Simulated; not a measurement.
# Li2PbSiS4, PBE: a self-consistent calculation at fixed positions

Program: an electronic-structure code (development build), plane waves with its own PAW datasets. The cell is strained, with displaced atoms. It was generated, and needn't be a real material.

## Input

Lengths are in Å, energies in eV and positions fractional. Keys for the starting density, mixing and convergence are left out.

```yaml
crystal:
  lattice:
    - [-3.219314, 3.240155, 3.706512]
    - [3.269956, -3.157405, 3.679684]
    - [3.429109, 3.3672, -3.637368]
  atoms:
    - { symbol: Li, position: [0.747954, 0.255986, 0.491462] }
    - { symbol: Li, position: [0.247764, 0.763526, 0.509343] }
    - { symbol: Pb, position: [0.491618, 0.49789, 0.98491] }
    - { symbol: Si, position: [0.998057, 0.005769, 0.009752] }
    - { symbol: S, position: [0.332602, 0.340561, 0.368957] }
    - { symbol: S, position: [0.646361, 0.014923, 0.990553] }
    - { symbol: S, position: [0.976643, 0.974772, 0.634843] }
    - { symbol: S, position: [0.03278, 0.649281, 0.002608] }
kpoints:
  mp_grid: { grid: [4, 4, 4], shift: [0.5, 0.0, 0.5] }
magnetization:
  spin_polarized: false
scf:
  occupations: { method: fermi_dirac }
  lower_state_search: "off"
hamiltonian:
  pseudopotentials: { kind: paw }
  xc: pbe
basis:
  ecutwfc: 420
```

## Result

- Free energy: -16567.2081 eV per cell, -2070.9010 eV per atom (its zero depends on the PAW datasets)
- Energy extrapolated to zero smearing: -16567.2081 eV per cell
- Valence electrons: 48
- k-points at the start of the run: 32
- Spin: not polarised

Electrons near each atom are the smooth valence density's integral over a sphere (radii in Å: Li 1.40, Pb 1.40, Si 1.40, S 1.32). The spheres may overlap, only waves up to 11 Å⁻¹ are summed, and the values aren't ionic charges.

| Atom | Electrons |
|---|---|
| Li 1 | 2.66 |
| Li 2 | 2.75 |
| Pb 3 | 11.79 |
| Si 4 | 4.25 |
| S 5 | 5.45 |
| S 6 | 5.51 |
| S 7 | 5.42 |
| S 8 | 5.44 |

Long-wave Fourier components of the smooth valence density, as its integral over the cell times exp(-iG·r), in electrons:

| h k l | d, Å | Re | Im |
|---|---|---|---|
| 0 1 0 | 4.988 | -4.27 | -0.09 |
| 1 0 0 | 4.972 | -4.30 | -1.13 |
| 1 0 -1 | 4.928 | -4.65 | 0.74 |
| 0 1 -1 | 4.869 | -4.32 | 0.79 |
| 0 0 1 | 4.851 | 11.1 | 1.14 |
| 1 -1 0 | 4.556 | 10.4 | 0.61 |
| 1 1 -1 | 3.692 | 0.47 | -0.27 |
| 1 -1 -1 | 3.344 | 4.67 | 0.12 |
| 1 -1 1 | 3.298 | 4.59 | 1.45 |
| 1 1 0 | 2.973 | 10.8 | 8.09 |
| 1 1 -2 | 2.904 | 10.8 | 6.93 |
| 2 0 -1 | 2.877 | 11.4 | -7.63 |
| 0 2 -1 | 2.860 | 11.3 | -8.34 |
| 0 1 1 | 2.849 | -7.97 | 5.07 |

This state isn't known to be the ground state.
